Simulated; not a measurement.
# RbF3Cr, r2SCAN with spin-orbit coupling: a self-consistent calculation at fixed positions

Program: an electronic-structure code (development build), plane waves with its own PAW datasets. The cell is a known structure type with other elements put in, at an estimated volume. It was generated, and needn't be a real material.

## Input

Lengths are in Å, energies in eV and positions fractional. Keys for the starting density, mixing and convergence are left out.

```yaml
crystal:
  lattice:
    - [4.185552, 0.0, 0.0]
    - [0.0, 4.185552, 0.0]
    - [0.0, 0.0, 4.185552]
  atoms:
    - { symbol: Rb, position: [0.0, 0.0, 0.0] }
    - { symbol: F, position: [0.5, 0.5, 0.0] }
    - { symbol: F, position: [0.0, 0.5, 0.5] }
    - { symbol: F, position: [0.5, 0.0, 0.5] }
    - { symbol: Cr, position: [0.5, 0.5, 0.5], spin: 3, spin_axis: [0.0, 0.0, 1.0] }
kpoints:
  mp_grid: { grid: [4, 4, 4], shift: [0.5, 0.5, 0.5] }
magnetization:
  noncollinear: true
  spin_orbit: true
scf:
  occupations: { method: cold, width: 0.1466 }
hamiltonian:
  pseudopotentials: { kind: paw_fr }
  xc: r2scan
basis:
  ecutwfc: 500
```

## Result

- Free energy: -9090.4257 eV per cell, -1818.0851 eV per atom (its zero depends on the PAW datasets)
- Energy extrapolated to zero smearing: -9090.4272 eV per cell
- Valence electrons: 44
- k-points at the start of the run: 6
- Spin: spinor wavefunctions
- Total spin moment of the cell: about (0.0, 0.0, 4.0) μB

Electrons near each atom are the smooth valence density's integral over a sphere (radii in Å: Rb 1.40, F 0.96, Cr 1.40). The spheres may overlap, only waves up to 11 Å⁻¹ are summed, and the values aren't ionic charges. The spin moments are the program's own, under a smooth weight round each atom that overlaps its neighbours', so an atom can show some of a neighbour's spin and they needn't add up to the total.

| Atom | Electrons | Spin moment (x, y, z), μB |
|---|---|---|
| Rb 1 | 7.48 | 0.00, 0.00, 0.00 |
| F 2 | 6.75 | 0.00, 0.00, 0.25 |
| F 3 | 6.75 | 0.00, 0.00, 0.25 |
| F 4 | 6.75 | 0.00, 0.00, 0.25 |
| Cr 5 | 13.26 | 0.00, 0.00, 3.43 |

Long-wave Fourier components of the smooth valence density, as the integral over the cell of the density times exp(-iG·r), in electrons:

| h k l | d, Å | Re | Im |
|---|---|---|---|
| 0 0 1 | 4.186 | -11.5 | 0.00 |
| 0 1 0 | 4.186 | -11.5 | 0.00 |
| 1 0 0 | 4.186 | -11.5 | 0.00 |
| 0 1 1 | 2.960 | 7.91 | 0.00 |
| 0 1 -1 | 2.960 | 7.91 | 0.00 |
| 1 0 1 | 2.960 | 7.91 | 0.00 |
| 1 0 -1 | 2.960 | 7.91 | 0.00 |
| 1 1 0 | 2.960 | 7.91 | 0.00 |
| 1 -1 0 | 2.960 | 7.91 | 0.00 |
| 1 1 1 | 2.417 | 9.26 | 0.00 |
| 1 1 -1 | 2.417 | 9.26 | 0.00 |
| 1 -1 1 | 2.417 | 9.26 | 0.00 |
| 1 -1 -1 | 2.417 | 9.26 | 0.00 |
| 0 0 2 | 2.093 | 21.8 | 0.00 |

This state isn't known to be the ground state.
